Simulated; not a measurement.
# O, a composed functional: a self-consistent calculation at fixed positions

Program: an electronic-structure code (development build), plane waves with its own PAW datasets. The system is an isolated atom, molecule or cluster in a periodic box.

## Input

Lengths are in Å, energies in eV and positions fractional. Keys for the starting density, mixing and convergence are left out.

```yaml
crystal:
  lattice:
    - [10.157263, 0.0, 0.0]
    - [0.0, 9.982298, 0.0]
    - [0.0, 0.0, 11.727411]
  atoms:
    - { symbol: O, position: [0.603828, 0.941405, 0.028452] }
kpoints:
  mp_grid: { grid: [1, 1, 1], shift: [0.0, 0.0, 0.0] }
magnetization:
  spin_polarized: false
scf:
  occupations: { method: gaussian, width: 0.1232 }
  lower_state_search: "off"
hamiltonian:
  pseudopotentials: { kind: paw }
  xc: { exchange: { slater: 0.51, pbe: 0.49 }, correlation: pbe }
basis:
  ecutwfc: 420
```

## Result

- Free energy: -549.3341 eV per cell, -549.3341 eV per atom (its zero depends on the PAW datasets)
- Energy extrapolated to zero smearing: -549.2391 eV per cell
- Valence electrons: 6
- k-points at the start of the run: 1
- Spin: not polarised

Electrons near each atom are the smooth valence density's integral over a sphere (radii in Å: O 0.95). The spheres may overlap, only waves up to 11 Å⁻¹ are summed, and the values aren't ionic charges.

| Atom | Electrons |
|---|---|
| O 1 | 5.00 |

Long-wave Fourier components of the smooth valence density, as its integral over the cell times exp(-iG·r), in electrons:

| h k l | d, Å | Re | Im |
|---|---|---|---|
| 0 0 1 | 11.727 | 5.75 | -1.04 |
| 1 0 0 | 10.157 | -4.61 | 3.52 |
| 0 1 0 | 9.982 | 5.40 | 2.08 |
| 1 0 1 | 7.678 | -3.81 | 4.17 |
| 1 0 -1 | 7.678 | -5.03 | 2.58 |
| 0 1 1 | 7.601 | 5.54 | 1.06 |
| 0 1 -1 | 7.601 | 4.82 | 2.93 |
| 1 1 0 | 7.120 | -5.37 | 1.57 |
| 1 -1 0 | 7.120 | -2.93 | 4.77 |
| 1 1 1 | 6.086 | -4.88 | 2.44 |
| 1 1 -1 | 6.086 | -5.43 | 0.57 |
| 1 -1 1 | 6.086 | -1.98 | 5.09 |
| 1 -1 -1 | 6.086 | -3.63 | 4.07 |
| 0 0 2 | 5.864 | 5.07 | -1.90 |

This state isn't known to be the ground state.
